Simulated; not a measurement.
# F5BaPb, a composed functional: a self-consistent calculation at fixed positions

Program: an electronic-structure code (development build), plane waves with its own PAW datasets. The cell is a crystal's, with a point defect. It was generated, and needn't be a real material.

## Input

Lengths are in Å, energies in eV and positions fractional. Keys for the starting density, mixing and convergence are left out.

```yaml
crystal:
  lattice:
    - [4.963398, 0.012371, -0.030193]
    - [-0.577982, 4.886337, -0.02713]
    - [-0.621628, -0.691647, 4.860346]
  atoms:
    - { symbol: F, position: [0.851173, 0.271956, 0.253611] }
    - { symbol: F, position: [0.292942, 0.853028, 0.291383] }
    - { symbol: F, position: [0.758103, 0.756398, 0.140941] }
    - { symbol: F, position: [0.73629, 0.10834, 0.746379] }
    - { symbol: F, position: [0.120446, 0.703683, 0.727343] }
    - { symbol: Ba, position: [0.512558, 0.500414, 0.503049] }
    - { symbol: Pb, position: [0.010085, 0.015388, 0.01458] }
kpoints:
  mp_grid: { grid: [4, 4, 4], shift: [0.0, 0.5, 0.0] }
magnetization:
  spin_polarized: false
scf:
  occupations: { method: fermi_dirac }
  lower_state_search: "off"
hamiltonian:
  pseudopotentials: { kind: paw }
  xc: { exchange: rpbe, correlation: pbe }
basis:
  ecutwfc: 420
```

## Result

- Free energy: -21934.9738 eV per cell, -3133.5677 eV per atom (its zero depends on the PAW datasets)
- Energy extrapolated to zero smearing: -21934.9144 eV per cell
- Valence electrons: 59
- k-points at the start of the run: 32
- Spin: not polarised

Electrons near each atom are the smooth valence density's integral over a sphere (radii in Å: F 0.96, Ba 1.40, Pb 1.40). The spheres may overlap, only waves up to 11 Å⁻¹ are summed, and the values aren't ionic charges.

| Atom | Electrons |
|---|---|
| F 1 | 6.80 |
| F 2 | 6.73 |
| F 3 | 6.81 |
| F 4 | 6.80 |
| F 5 | 6.72 |
| Ba 6 | 7.38 |
| Pb 7 | 12.79 |

Long-wave Fourier components of the smooth valence density, as its integral over the cell times exp(-iG·r), in electrons:

| h k l | d, Å | Re | Im |
|---|---|---|---|
| 1 0 0 | 4.875 | 10.9 | 7.20 |
| 0 0 1 | 4.852 | 5.38 | -5.74 |
| 0 1 0 | 4.835 | 10.6 | 6.40 |
| 1 0 -1 | 3.728 | 11.6 | 3.96 |
| 0 1 -1 | 3.708 | 11.6 | 1.89 |
| 1 -1 0 | 3.690 | -0.86 | 1.80 |
| 1 1 0 | 3.223 | 19.4 | 0.09 |
| 1 0 1 | 3.208 | 13.5 | 5.14 |
| 0 1 1 | 3.198 | 12.4 | 0.34 |
| 1 1 -1 | 2.967 | 16.1 | -2.41 |
| 1 -1 -1 | 2.938 | 10.2 | 4.79 |
| 1 -1 1 | 2.936 | 9.00 | -2.39 |
| 1 1 1 | 2.470 | -15.9 | 1.58 |
| 2 0 0 | 2.438 | -6.87 | 0.76 |

This state isn't known to be the ground state.
